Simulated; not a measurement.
# Co2K2S4, r2SCAN +U: a self-consistent calculation at fixed positions

Program: an electronic-structure code (development build), plane waves with its own PAW datasets. The cell is a known structure type with other elements put in, at an estimated volume. It was generated, and needn't be a real material.

## Input

Lengths are in Å, energies in eV and positions fractional. Keys for the starting density, mixing and convergence are left out.

```yaml
crystal:
  lattice:
    - [3.54146148, 5.64426776, 0.0]
    - [3.54146148, -5.64426776, 0.0]
    - [2.14785552, 0.0, -4.98726276]
  atoms:
    - { symbol: Co, position: [0.999, 0.001, 0.75], spin: 5.0 }
    - { symbol: Co, position: [0.001, 0.999, 0.25], spin: -2.0 }
    - { symbol: K, position: [0.35, 0.65, 0.75] }
    - { symbol: K, position: [0.65, 0.35, 0.25] }
    - { symbol: S, position: [0.313, 0.083, 0.878] }
    - { symbol: S, position: [0.917, 0.687, 0.622] }
    - { symbol: S, position: [0.687, 0.917, 0.122] }
    - { symbol: S, position: [0.083, 0.313, 0.378] }
kpoints:
  mp_grid: { grid: [3, 3, 4], shift: [0.5, 0.5, 0.0] }
magnetization:
  spin_polarized: true
scf:
  occupations: { method: fermi_dirac }
  lower_state_search: "off"
hamiltonian:
  pseudopotentials: { kind: paw }
  xc: r2scan
  hubbard:
    projectors: all-electron-ortho-atomic
    sites: [{ species: Co, l: d, u_eff: 2.61 }]
basis:
  ecutwfc: 500
```

## Result

- Free energy: -16974.9087 eV per cell, -2121.8636 eV per atom (its zero depends on the PAW datasets)
- Valence electrons: 76
- Spin: collinear
- Total spin moment of the cell: about 2.0 μB

Electrons near each atom are the smooth valence density's integral over a sphere (radii in Å: Co 1.39, K 1.40, S 1.32). The spheres may overlap, only waves up to 11 Å⁻¹ are summed, and the values aren't ionic charges. The spin moments are the program's own, from other spheres that don't overlap.

| Atom | Electrons | Spin moment, μB |
|---|---|---|
| Co 1 | 16.60 | 2.64 |
| Co 2 | 16.69 | -2.14 |
| K 3 | 7.82 | 0.01 |
| K 4 | 7.82 | 0.01 |
| S 5 | 5.32 | 0.26 |
| S 6 | 5.32 | 0.26 |
| S 7 | 5.33 | 0.21 |
| S 8 | 5.33 | 0.21 |

Long-wave Fourier components of the smooth valence density, as its integral over the cell times exp(-iG·r), in electrons:

| h k l | d, Å | Re | Im |
|---|---|---|---|
| 1 -1 0 | 5.644 | 28.5 | 0.01 |
| 0 1 0 | 5.636 | 26.6 | 0.00 |
| 1 0 0 | 5.636 | 26.6 | 0.00 |
| 0 0 1 | 4.987 | 0.00 | -0.04 |
| 0 1 1 | 4.598 | -5.36 | -0.04 |
| 1 0 1 | 4.598 | 5.36 | -0.04 |
| 1 -1 1 | 3.737 | -1.74 | -0.08 |
| 1 -1 -1 | 3.737 | 1.74 | 0.08 |
| 1 1 1 | 3.411 | 0.00 | -0.09 |
| 1 -2 0 | 3.257 | 33.8 | -0.02 |
| 2 -1 0 | 3.257 | 33.8 | -0.02 |
| 1 1 0 | 3.253 | 27.3 | 0.00 |
| 0 1 -1 | 3.226 | 15.7 | 0.09 |
| 1 0 -1 | 3.226 | -15.7 | 0.09 |

This state isn't known to be the ground state.
